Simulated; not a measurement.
# H2Li2Tl, PBE: a self-consistent calculation at fixed positions

Program: an electronic-structure code (development build), plane waves with its own PAW datasets. The cell is a known structure type with other elements put in, then strained and with its atoms displaced. It was generated, and needn't be a real material.

## Input

Lengths are in Å, energies in eV and positions fractional. Keys for the starting density, mixing and convergence are left out.

```yaml
crystal:
  lattice:
    - [1.819877, 2.884938, 0.039343]
    - [-1.8194, 2.884662, -0.003475]
    - [0.070246, 0.033974, 5.444835]
  atoms:
    - { symbol: H, position: [0.378927, 0.334131, 0.631517] }
    - { symbol: H, position: [0.669532, 0.648923, 0.420257] }
    - { symbol: Li, position: [0.358601, 0.258597, 0.272677] }
    - { symbol: Li, position: [0.680964, 0.621161, 0.748156] }
    - { symbol: Tl, position: [0.971494, 0.025308, 0.974155] }
kpoints:
  mp_grid: { grid: [6, 6, 4], shift: [0.0, 0.0, 0.0] }
magnetization:
  spin_polarized: false
scf:
  occupations: { method: fermi_dirac }
  lower_state_search: "off"
hamiltonian:
  pseudopotentials: { kind: paw }
  xc: pbe
basis:
  ecutwfc: 420
```

## Result

- Free energy: -11883.3418 eV per cell, -2376.6684 eV per atom (its zero depends on the PAW datasets)
- Energy extrapolated to zero smearing: -11883.3299 eV per cell
- Valence electrons: 21
- k-points at the start of the run: 76
- Spin: not polarised

Electrons near each atom are the smooth valence density's integral over a sphere (radii in Å: H 0.66, Li 1.40, Tl 1.40). The spheres may overlap, only waves up to 11 Å⁻¹ are summed, and the values aren't ionic charges.

| Atom | Electrons |
|---|---|
| H 1 | 0.59 |
| H 2 | 0.60 |
| Li 3 | 2.96 |
| Li 4 | 3.53 |
| Tl 5 | 11.47 |

Long-wave Fourier components of the smooth valence density, as its integral over the cell times exp(-iG·r), in electrons:

| h k l | d, Å | Re | Im |
|---|---|---|---|
| 0 0 1 | 5.443 | 8.47 | 1.96 |
| 0 1 0 | 3.078 | 4.63 | -1.71 |
| 1 0 0 | 3.077 | 4.01 | 1.71 |
| 1 1 0 | 2.885 | 4.14 | -0.37 |
| 0 0 2 | 2.722 | 2.79 | 2.34 |
| 1 0 1 | 2.711 | 4.20 | 2.17 |
| 0 1 -1 | 2.696 | 8.56 | -0.56 |
| 0 1 1 | 2.663 | 4.32 | -1.09 |
| 1 0 -1 | 2.648 | 8.93 | -0.08 |
| 1 1 1 | 2.562 | 8.02 | 1.69 |
| 1 1 -1 | 2.536 | 4.04 | -1.59 |
| 1 0 2 | 2.067 | 4.70 | 1.84 |
| 0 1 -2 | 2.053 | 4.86 | -1.18 |
| 0 1 2 | 2.025 | 4.64 | 1.27 |

This state isn't known to be the ground state.
